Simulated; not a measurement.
# FeF6Rb2K, a composed functional: a self-consistent calculation at fixed positions

Program: an electronic-structure code (development build), plane waves with its own PAW datasets. The cell is disordered. It was generated, and needn't be a real material.

## Input

Lengths are in Å, energies in eV and positions fractional. Keys for the starting density, mixing and convergence are left out.

```yaml
crystal:
  lattice:
    - [4.684934, -0.356491, -0.692944]
    - [-0.115023, 6.370647, -0.001695]
    - [0.471013, 0.625316, 6.414817]
  atoms:
    - { symbol: Fe, position: [0.575269, 0.381289, 0.351975] }
    - { symbol: F, position: [0.679131, 0.352525, 0.688511] }
    - { symbol: F, position: [0.456227, 0.743388, 0.168928] }
    - { symbol: F, position: [0.260144, 0.355402, 0.583664] }
    - { symbol: F, position: [0.214985, 0.120484, 0.471604] }
    - { symbol: F, position: [0.269076, 0.599225, 0.446868] }
    - { symbol: F, position: [0.393547, 0.548814, 0.777058] }
    - { symbol: Rb, position: [0.32963, 0.123526, 0.961797] }
    - { symbol: Rb, position: [0.695258, 0.906694, 0.534552] }
    - { symbol: K, position: [0.953821, 0.593469, 0.006451] }
kpoints:
  mp_grid: { grid: [4, 3, 3], shift: [0.0, 0.5, 0.5] }
magnetization:
  spin_polarized: false
scf:
  occupations: { method: fermi_dirac }
  lower_state_search: "off"
hamiltonian:
  pseudopotentials: { kind: paw }
  xc: { exchange: rpw86, correlation: pbe }
basis:
  ecutwfc: 420
```

## Result

- Free energy: -17552.7426 eV per cell, -1755.2743 eV per atom (its zero depends on the PAW datasets)
- Energy extrapolated to zero smearing: -17552.4492 eV per cell
- Valence electrons: 85
- k-points at the start of the run: 19
- Spin: not polarised

Electrons near each atom are the smooth valence density's integral over a sphere (radii in Å: Fe 1.40, F 0.96, Rb 1.40, K 1.40). The spheres may overlap, only waves up to 11 Å⁻¹ are summed, and the values aren't ionic charges.

| Atom | Electrons |
|---|---|
| Fe 1 | 14.96 |
| F 2 | 6.64 |
| F 3 | 6.63 |
| F 4 | 6.59 |
| F 5 | 6.62 |
| F 6 | 6.61 |
| F 7 | 6.62 |
| Rb 8 | 7.46 |
| Rb 9 | 7.47 |
| K 10 | 7.84 |

Long-wave Fourier components of the smooth valence density, as its integral over the cell times exp(-iG·r), in electrons:

| h k l | d, Å | Re | Im |
|---|---|---|---|
| 0 0 1 | 6.416 | -18.0 | -1.69 |
| 0 1 0 | 6.319 | -21.3 | -9.16 |
| 1 0 0 | 4.716 | -24.7 | -10.4 |
| 0 1 1 | 4.716 | 7.97 | 12.0 |
| 0 1 -1 | 4.316 | -1.12 | 12.5 |
| 1 -1 0 | 3.946 | 9.31 | -5.74 |
| 1 0 -1 | 3.938 | 6.92 | -4.08 |
| 1 0 1 | 3.676 | 10.2 | 7.52 |
| 1 1 0 | 3.633 | 7.34 | 4.79 |
| 1 -1 -1 | 3.549 | -6.47 | -7.43 |
| 0 0 2 | 3.208 | 10.0 | 4.75 |
| 1 -1 1 | 3.200 | -15.4 | -3.24 |
| 1 1 -1 | 3.168 | -5.42 | -3.79 |
| 0 2 0 | 3.160 | 2.75 | 2.44 |

This state isn't known to be the ground state.
